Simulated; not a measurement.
# ZnO4C4H4, r2SCAN: a self-consistent calculation at fixed positions

Program: an electronic-structure code (development build), plane waves with its own PAW datasets. The cell matches entry 7012468 of the Crystallography Open Database, at 1.048 times its volume per atom.

## Input

Lengths are in Å, energies in eV and positions fractional. Keys for the starting density, mixing and convergence are left out.

```yaml
crystal:
  lattice:
    - [3.851973, 3.039072, 0.0]
    - [3.851973, -3.039072, 0.0]
    - [2.01627, 0.0, -6.022505]
  atoms:
    - { symbol: Zn, position: [0.9956, 0.0044, 0.0] }
    - { symbol: O, position: [0.8061, 0.2007, 0.7488] }
    - { symbol: O, position: [0.7993, 0.1939, 0.2512] }
    - { symbol: C, position: [0.392, 0.414, 0.5863] }
    - { symbol: C, position: [0.586, 0.608, 0.4137] }
    - { symbol: H, position: [0.231, 0.538, 0.6679] }
    - { symbol: H, position: [0.462, 0.769, 0.3321] }
    - { symbol: H, position: [0.299541, 0.301958, 0.50174] }
    - { symbol: H, position: [0.698042, 0.700459, 0.49826] }
    - { symbol: C, position: [0.5435, 0.1941, 0.7576] }
    - { symbol: C, position: [0.8059, 0.4565, 0.2424] }
    - { symbol: O, position: [0.4096, 0.0128, 0.9029] }
    - { symbol: O, position: [0.9872, 0.5904, 0.0971] }
kpoints:
  mp_grid: { grid: [4, 4, 3], shift: [0.5, 0.5, 0.0] }
magnetization:
  spin_polarized: false
scf:
  occupations: { method: fermi_dirac }
  lower_state_search: "off"
hamiltonian:
  pseudopotentials: { kind: paw }
  xc: r2scan
basis:
  ecutwfc: 500
```

## Result

- Free energy: -6670.1324 eV per cell, -513.0871 eV per atom (its zero depends on the PAW datasets)
- Energy extrapolated to zero smearing: -6670.1324 eV per cell
- Valence electrons: 56
- k-points at the start of the run: 16
- Spin: not polarised

Electrons near each atom are the smooth valence density's integral over a sphere (radii in Å: Zn 1.40, O 0.95, C 1.06, H 0.66). The spheres may overlap, only waves up to 11 Å⁻¹ are summed, and the values aren't ionic charges.

| Atom | Electrons |
|---|---|
| Zn 1 | 11.66 |
| O 2 | 5.96 |
| O 3 | 5.96 |
| C 4 | 4.76 |
| C 5 | 4.76 |
| H 6 | 1.00 |
| H 7 | 1.00 |
| H 8 | 0.88 |
| H 9 | 0.88 |
| C 10 | 5.40 |
| C 11 | 5.40 |
| O 12 | 5.97 |
| O 13 | 5.97 |

Long-wave Fourier components of the smooth valence density, as its integral over the cell times exp(-iG·r), in electrons:

| h k l | d, Å | Re | Im |
|---|---|---|---|
| 0 0 1 | 6.022 | 11.5 | 0.00 |
| 0 1 0 | 4.672 | 6.00 | -10.2 |
| 1 0 0 | 4.672 | 6.00 | 10.2 |
| 1 0 1 | 4.119 | 21.2 | -8.76 |
| 0 1 1 | 4.119 | 21.2 | 8.76 |
| 1 1 1 | 3.685 | -4.54 | 0.00 |
| 1 1 0 | 3.653 | 10.8 | 0.00 |
| 0 1 -1 | 3.375 | 8.44 | -6.16 |
| 1 0 -1 | 3.375 | 8.44 | 6.16 |
| 1 -1 0 | 3.039 | -2.58 | -0.79 |
| 0 0 2 | 3.011 | 1.35 | 0.00 |
| 0 1 2 | 2.804 | 4.72 | 18.9 |
| 1 0 2 | 2.804 | 4.72 | -18.9 |
| 1 1 2 | 2.800 | 5.13 | 0.00 |

This state isn't known to be the ground state.
